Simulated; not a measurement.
# Co2C2O6, PBE: a self-consistent calculation at fixed positions

Program: an electronic-structure code (development build), plane waves with its own PAW datasets. The cell is disordered. It was generated, and needn't be a real material.

## Input

Lengths are in Å, energies in eV and positions fractional. Keys for the starting density, mixing and convergence are left out.

```yaml
crystal:
  lattice:
    - [4.506191, 0.856836, 0.698598]
    - [-0.604748, 4.745795, -0.423159]
    - [0.587635, 0.673578, 4.390674]
  atoms:
    - { symbol: Co, position: [0.398224, 0.488514, 0.154873] }
    - { symbol: Co, position: [0.270117, 0.001785, 0.919776] }
    - { symbol: C, position: [0.748616, 0.105558, 0.978457] }
    - { symbol: C, position: [0.664096, 0.117102, 0.450047] }
    - { symbol: O, position: [0.903745, 0.404881, 0.172986] }
    - { symbol: O, position: [0.860102, 0.469611, 0.770169] }
    - { symbol: O, position: [0.072544, 0.190187, 0.501618] }
    - { symbol: O, position: [0.649243, 0.620618, 0.497555] }
    - { symbol: O, position: [0.280936, 0.446684, 0.693655] }
    - { symbol: O, position: [0.899138, 0.84575, 0.636957] }
kpoints:
  mp_grid: { grid: [4, 4, 4], shift: [0.0, 0.0, 0.0] }
magnetization:
  spin_polarized: false
scf:
  occupations: { method: fermi_dirac }
  lower_state_search: "off"
hamiltonian:
  pseudopotentials: { kind: paw }
  xc: pbe
basis:
  ecutwfc: 420
```

## Result

- Free energy: -14122.9127 eV per cell, -1412.2913 eV per atom (its zero depends on the PAW datasets)
- Energy extrapolated to zero smearing: -14122.7119 eV per cell
- Valence electrons: 78
- k-points at the start of the run: 36
- Spin: not polarised

Electrons near each atom are the smooth valence density's integral over a sphere (radii in Å: Co 1.39, C 1.06, O 0.95). The spheres may overlap, only waves up to 11 Å⁻¹ are summed, and the values aren't ionic charges.

| Atom | Electrons |
|---|---|
| Co 1 | 16.15 |
| Co 2 | 16.05 |
| C 3 | 3.25 |
| C 4 | 3.11 |
| O 5 | 5.38 |
| O 6 | 5.35 |
| O 7 | 5.38 |
| O 8 | 5.33 |
| O 9 | 5.36 |
| O 10 | 5.36 |

Long-wave Fourier components of the smooth valence density, as the integral over the cell of the density times exp(-iG·r), in electrons:

| h k l | d, Å | Re | Im |
|---|---|---|---|
| 0 1 0 | 4.795 | -8.50 | -7.80 |
| 1 0 0 | 4.420 | -2.92 | -10.9 |
| 0 0 1 | 4.268 | 8.62 | 3.63 |
| 1 0 1 | 3.672 | -6.59 | -5.88 |
| 1 1 0 | 3.308 | 4.37 | -8.29 |
| 0 1 1 | 3.242 | -0.28 | 10.8 |
| 1 -1 0 | 3.195 | 12.0 | -1.75 |
| 0 1 -1 | 3.137 | 6.98 | -16.1 |
| 1 1 1 | 3.000 | 10.9 | -14.4 |
| 1 -1 1 | 2.838 | 3.89 | -12.0 |
| 1 0 -1 | 2.692 | -8.01 | -22.7 |
| 0 2 0 | 2.397 | 26.0 | 2.41 |
| 1 1 -1 | 2.348 | -1.34 | 4.55 |
| 1 -1 -1 | 2.347 | -16.5 | -4.40 |

This state isn't known to be the ground state. Spin polarisation was switched off, and a magnetic state may lie much lower.
